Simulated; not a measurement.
# Zn4Na3WO6, PBE: a self-consistent calculation at fixed positions

Program: an electronic-structure code (development build), plane waves with its own PAW datasets. The cell is a crystal's, with a point defect. It was generated, and needn't be a real material.

## Input

Lengths are in Å, energies in eV and positions fractional. Keys for the starting density, mixing and convergence are left out.

```yaml
crystal:
  lattice:
    - [5.725393, 0.024827, 0.022755]
    - [0.02539, 5.804892, 0.006194]
    - [-2.658202, -0.006183, 5.090795]
  atoms:
    - { symbol: Zn, position: [0.338269, 0.126781, 0.07624] }
    - { symbol: Zn, position: [0.663714, 0.618798, 0.424009] }
    - { symbol: Zn, position: [0.668586, 0.87925, 0.933239] }
    - { symbol: Zn, position: [0.338374, 0.378576, 0.579473] }
    - { symbol: Na, position: [0.152425, 0.847563, 0.408837] }
    - { symbol: Na, position: [0.851097, 0.346017, 0.093104] }
    - { symbol: W, position: [0.847001, 0.160524, 0.594451] }
    - { symbol: Na, position: [0.145669, 0.655427, 0.905573] }
    - { symbol: O, position: [0.377169, 0.424604, 0.250554] }
    - { symbol: O, position: [0.632703, 0.9257, 0.255636] }
    - { symbol: O, position: [0.624562, 0.583291, 0.747408] }
    - { symbol: O, position: [0.365211, 0.080526, 0.742841] }
    - { symbol: O, position: [0.001562, 0.995656, 0.004411] }
    - { symbol: O, position: [0.000459, 0.494049, 0.506045] }
kpoints:
  mp_grid: { grid: [4, 3, 4], shift: [0.0, 0.5, 0.0] }
magnetization:
  spin_polarized: false
scf:
  occupations: { method: fermi_dirac }
  lower_state_search: "off"
hamiltonian:
  pseudopotentials: { kind: paw }
  xc: pbe
basis:
  ecutwfc: 420
```

## Result

- Free energy: -31520.6557 eV per cell, -2251.4754 eV per atom (its zero depends on the PAW datasets)
- Energy extrapolated to zero smearing: -31520.5225 eV per cell
- Valence electrons: 125
- k-points at the start of the run: 26
- Spin: not polarised

Electrons near each atom are the smooth valence density's integral over a sphere (radii in Å: Zn 1.40, Na 1.40, W 1.40, O 0.95). The spheres may overlap, only waves up to 11 Å⁻¹ are summed, and the values aren't ionic charges.

| Atom | Electrons |
|---|---|
| Zn 1 | 12.10 |
| Zn 2 | 12.21 |
| Zn 3 | 12.11 |
| Zn 4 | 12.16 |
| Na 5 | 8.54 |
| Na 6 | 8.54 |
| W 7 | 12.17 |
| Na 8 | 8.53 |
| O 9 | 5.70 |
| O 10 | 5.71 |
| O 11 | 5.70 |
| O 12 | 5.67 |
| O 13 | 5.71 |
| O 14 | 5.72 |

Long-wave Fourier components of the smooth valence density, as its integral over the cell times exp(-iG·r), in electrons:

| h k l | d, Å | Re | Im |
|---|---|---|---|
| 0 1 0 | 5.805 | 1.44 | -3.59 |
| 0 0 1 | 5.101 | -2.85 | 1.76 |
| 1 0 0 | 5.086 | -5.21 | 2.79 |
| 1 0 -1 | 4.898 | -0.13 | -3.02 |
| 1 1 0 | 3.842 | -7.38 | 0.25 |
| 0 1 1 | 3.836 | 20.7 | 1.63 |
| 0 1 -1 | 3.828 | 18.5 | 1.88 |
| 1 -1 0 | 3.809 | 9.61 | 1.10 |
| 1 1 -1 | 3.755 | -7.30 | 0.56 |
| 1 -1 -1 | 3.732 | -3.36 | -0.45 |
| 1 0 1 | 2.981 | 0.61 | 0.50 |
| 0 2 0 | 2.902 | 9.81 | -0.07 |
| 1 0 -2 | 2.868 | 20.2 | 0.86 |
| 2 0 -1 | 2.860 | 0.52 | 0.11 |

This state isn't known to be the ground state.
